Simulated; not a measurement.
# F8Na2Au2, LDA: a self-consistent calculation at fixed positions

Program: an electronic-structure code (development build), plane waves with its own PAW datasets. The cell is a slab in vacuum. It was generated, and needn't be a real material.

## Input

Lengths are in Å, energies in eV and positions fractional. Keys for the starting density, mixing and convergence are left out.

```yaml
crystal:
  lattice:
    - [6.463944, 0.0, 0.0]
    - [2.368988, 5.015032, 0.0]
    - [0.0, 0.0, 22.05596027]
  atoms:
    - { symbol: F, position: [0.050702, 0.660955, 0.54227158] }
    - { symbol: F, position: [0.113787, 0.129806, 0.57433521] }
    - { symbol: F, position: [0.88483, 0.379826, 0.46584297] }
    - { symbol: F, position: [0.815996, 0.912495, 0.43333755] }
    - { symbol: F, position: [0.696085, 0.476971, 0.59344993] }
    - { symbol: F, position: [0.306039, 0.174576, 0.40655007] }
    - { symbol: F, position: [0.532189, 0.906881, 0.5140522] }
    - { symbol: F, position: [0.469314, 0.442327, 0.4820158] }
    - { symbol: Na, position: [0.788879, 0.108953, 0.52799909] }
    - { symbol: Na, position: [0.557289, 0.717143, 0.42014353] }
    - { symbol: Au, position: [0.17822, 0.415776, 0.47567267] }
    - { symbol: Au, position: [0.407788, 0.801432, 0.58519557] }
kpoints:
  mp_grid: { grid: [3, 4, 1], shift: [0.0, 0.0, 0.0] }
magnetization:
  spin_polarized: false
scf:
  occupations: { method: fermi_dirac }
hamiltonian:
  pseudopotentials: { kind: paw }
  xc: lda
basis:
  ecutwfc: 420
```

## Result

- Free energy: -35006.6548 eV per cell, -2917.2212 eV per atom (its zero depends on the PAW datasets)
- Energy extrapolated to zero smearing: -35006.5768 eV per cell
- Valence electrons: 112
- k-points at the start of the run: 7
- Spin: not polarised

Electrons near each atom are the smooth valence density's integral over a sphere (radii in Å: F 0.96, Na 1.40, Au 1.40). The spheres may overlap, only waves up to 11 Å⁻¹ are summed, and the values aren't ionic charges.

| Atom | Electrons |
|---|---|
| F 1 | 6.65 |
| F 2 | 6.61 |
| F 3 | 6.63 |
| F 4 | 6.52 |
| F 5 | 6.63 |
| F 6 | 6.64 |
| F 7 | 6.61 |
| F 8 | 6.66 |
| Na 9 | 8.38 |
| Na 10 | 8.29 |
| Au 11 | 18.08 |
| Au 12 | 17.84 |

Long-wave Fourier components of the smooth valence density, as the integral over the cell of the density times exp(-iG·r), in electrons:

| h k l | d, Å | Re | Im |
|---|---|---|---|
| 0 0 1 | 22.056 | -103 | 4.44 |
| 0 0 2 | 11.028 | 78.6 | -6.80 |
| 0 0 3 | 7.352 | -46.3 | 5.92 |
| 1 0 0 | 5.845 | -10.3 | -8.64 |
| 1 0 1 | 5.650 | 8.92 | 5.57 |
| 1 0 -1 | 5.650 | 6.92 | 9.79 |
| 0 0 4 | 5.514 | 14.8 | -2.07 |
| 1 0 2 | 5.164 | -3.56 | -1.86 |
| 1 0 -2 | 5.164 | 0.22 | -8.46 |
| 0 1 0 | 5.015 | -6.18 | 3.70 |
| 1 1 0 | 5.007 | -10.6 | -15.0 |
| 0 1 1 | 4.890 | 0.45 | -0.16 |
| 0 1 -1 | 4.890 | 12.9 | -4.18 |
| 1 1 1 | 4.883 | 20.5 | 20.7 |

This state isn't known to be the ground state.
